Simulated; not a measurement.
# Ni2TiSn, PBE: a self-consistent calculation at fixed positions

Program: an electronic-structure code (development build), plane waves with its own PAW datasets. The cell is strained, with displaced atoms. It was generated, and needn't be a real material.

## Input

Lengths are in Å, energies in eV and positions fractional. Keys for the starting density, mixing and convergence are left out.

```yaml
crystal:
  lattice:
    - [-0.048853, 3.04007, 3.028181]
    - [2.949961, 0.006379, 2.972949]
    - [2.965326, 3.000203, -0.008986]
  atoms:
    - { symbol: Ni, position: [0.235942, 0.266355, 0.249979] }
    - { symbol: Ni, position: [0.723179, 0.758534, 0.78353] }
    - { symbol: Ti, position: [0.464383, 0.532959, 0.490065] }
    - { symbol: Sn, position: [0.008618, 0.013457, 0.002028] }
kpoints:
  mp_grid: { grid: [5, 5, 5], shift: [0.5, 0.5, 0.0] }
magnetization:
  spin_polarized: false
scf:
  occupations: { method: fermi_dirac }
  lower_state_search: "off"
hamiltonian:
  pseudopotentials: { kind: paw }
  xc: pbe
basis:
  ecutwfc: 420
```

## Result

- Free energy: -20204.7875 eV per cell, -5051.1969 eV per atom (its zero depends on the PAW datasets)
- Energy extrapolated to zero smearing: -20204.7415 eV per cell
- Valence electrons: 62
- k-points at the start of the run: 63
- Spin: not polarised

Electrons near each atom are the smooth valence density's integral over a sphere (radii in Å: Ni 1.38, Ti 1.40, Sn 1.40). The spheres may overlap, only waves up to 11 Å⁻¹ are summed, and the values aren't ionic charges.

| Atom | Electrons |
|---|---|
| Ni 1 | 18.00 |
| Ni 2 | 18.00 |
| Ti 3 | 11.17 |
| Sn 4 | 12.74 |

Long-wave Fourier components of the smooth valence density, as the integral over the cell of the density times exp(-iG·r), in electrons:

| h k l | d, Å | Re | Im |
|---|---|---|---|
| 1 0 0 | 3.521 | 0.08 | -2.49 |
| 0 0 1 | 3.460 | 4.11 | -0.95 |
| 1 1 1 | 3.445 | -0.23 | -1.96 |
| 0 1 0 | 3.436 | 0.46 | 0.96 |
| 1 0 1 | 3.017 | -12.1 | 0.92 |
| 1 1 0 | 3.004 | -11.8 | -2.39 |
| 0 1 1 | 2.981 | -11.4 | 3.13 |
| 2 1 1 | 2.145 | 32.7 | 2.02 |
| 1 0 -1 | 2.139 | 32.1 | 5.68 |
| 1 -1 0 | 2.132 | 31.9 | 6.86 |
| 0 1 -1 | 2.113 | 32.2 | -1.16 |
| 1 1 2 | 2.109 | 31.9 | -3.65 |
| 1 2 1 | 2.094 | 31.9 | -4.82 |
| 2 0 1 | 1.833 | 0.35 | -2.73 |

This state isn't known to be the ground state. Spin polarisation was switched off, and a magnetic state may lie much lower.
